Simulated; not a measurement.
# V2Zr2Si2, revPBE: a self-consistent calculation at fixed positions

Program: an electronic-structure code (development build), plane waves with its own PAW datasets. The cell is strained, with displaced atoms. It was generated, and needn't be a real material.

## Input

Lengths are in Å, energies in eV and positions fractional. Keys for the starting density, mixing and convergence are left out.

```yaml
crystal:
  lattice:
    - [3.614773, -0.020882, 0.003178]
    - [-0.020882, 3.658675, -0.011274]
    - [0.006204, -0.022005, 7.063428]
  atoms:
    - { symbol: V, position: [0.001439, 0.988642, 0.991743] }
    - { symbol: V, position: [0.508434, 0.475216, 0.016124] }
    - { symbol: Zr, position: [0.492375, 0.982268, 0.604689] }
    - { symbol: Zr, position: [0.056655, 0.522952, 0.345723] }
    - { symbol: Si, position: [0.528088, 0.991866, 0.269558] }
    - { symbol: Si, position: [0.055612, 0.450231, 0.761626] }
kpoints:
  mp_grid: { grid: [5, 5, 3], shift: [0.5, 0.0, 0.0] }
magnetization:
  spin_polarized: false
scf:
  occupations: { method: gaussian, width: 0.2506 }
  lower_state_search: "off"
hamiltonian:
  pseudopotentials: { kind: paw }
  xc: revpbe
basis:
  ecutwfc: 420
```

## Result

- Free energy: -15487.2223 eV per cell, -2581.2037 eV per atom (its zero depends on the PAW datasets)
- Energy extrapolated to zero smearing: -15487.1751 eV per cell
- Valence electrons: 58
- k-points at the start of the run: 38
- Spin: not polarised

Electrons near each atom are the smooth valence density's integral over a sphere (radii in Å: V 1.40, Zr 1.40, Si 1.40). The spheres may overlap, only waves up to 11 Å⁻¹ are summed, and the values aren't ionic charges.

| Atom | Electrons |
|---|---|
| V 1 | 12.51 |
| V 2 | 12.53 |
| Zr 3 | 10.28 |
| Zr 4 | 10.36 |
| Si 5 | 4.09 |
| Si 6 | 3.80 |

Long-wave Fourier components of the smooth valence density, as its integral over the cell times exp(-iG·r), in electrons:

| h k l | d, Å | Re | Im |
|---|---|---|---|
| 0 0 1 | 7.063 | 9.38 | -2.81 |
| 0 1 0 | 3.658 | 0.22 | 0.60 |
| 1 0 0 | 3.615 | -0.55 | -2.81 |
| 0 0 2 | 3.532 | 14.5 | -0.43 |
| 0 1 -1 | 3.257 | -2.34 | -9.87 |
| 0 1 1 | 3.240 | -0.95 | 6.05 |
| 1 0 1 | 3.220 | 1.10 | -3.15 |
| 1 0 -1 | 3.216 | 2.90 | 6.82 |
| 1 -1 0 | 2.586 | 3.78 | -0.18 |
| 1 1 0 | 2.557 | 4.36 | 2.84 |
| 0 1 -2 | 2.549 | 3.46 | 6.08 |
| 0 1 2 | 2.533 | 2.64 | -7.15 |
| 1 0 2 | 2.528 | -1.23 | 11.7 |
| 1 0 -2 | 2.524 | -4.05 | -9.76 |

This state isn't known to be the ground state.
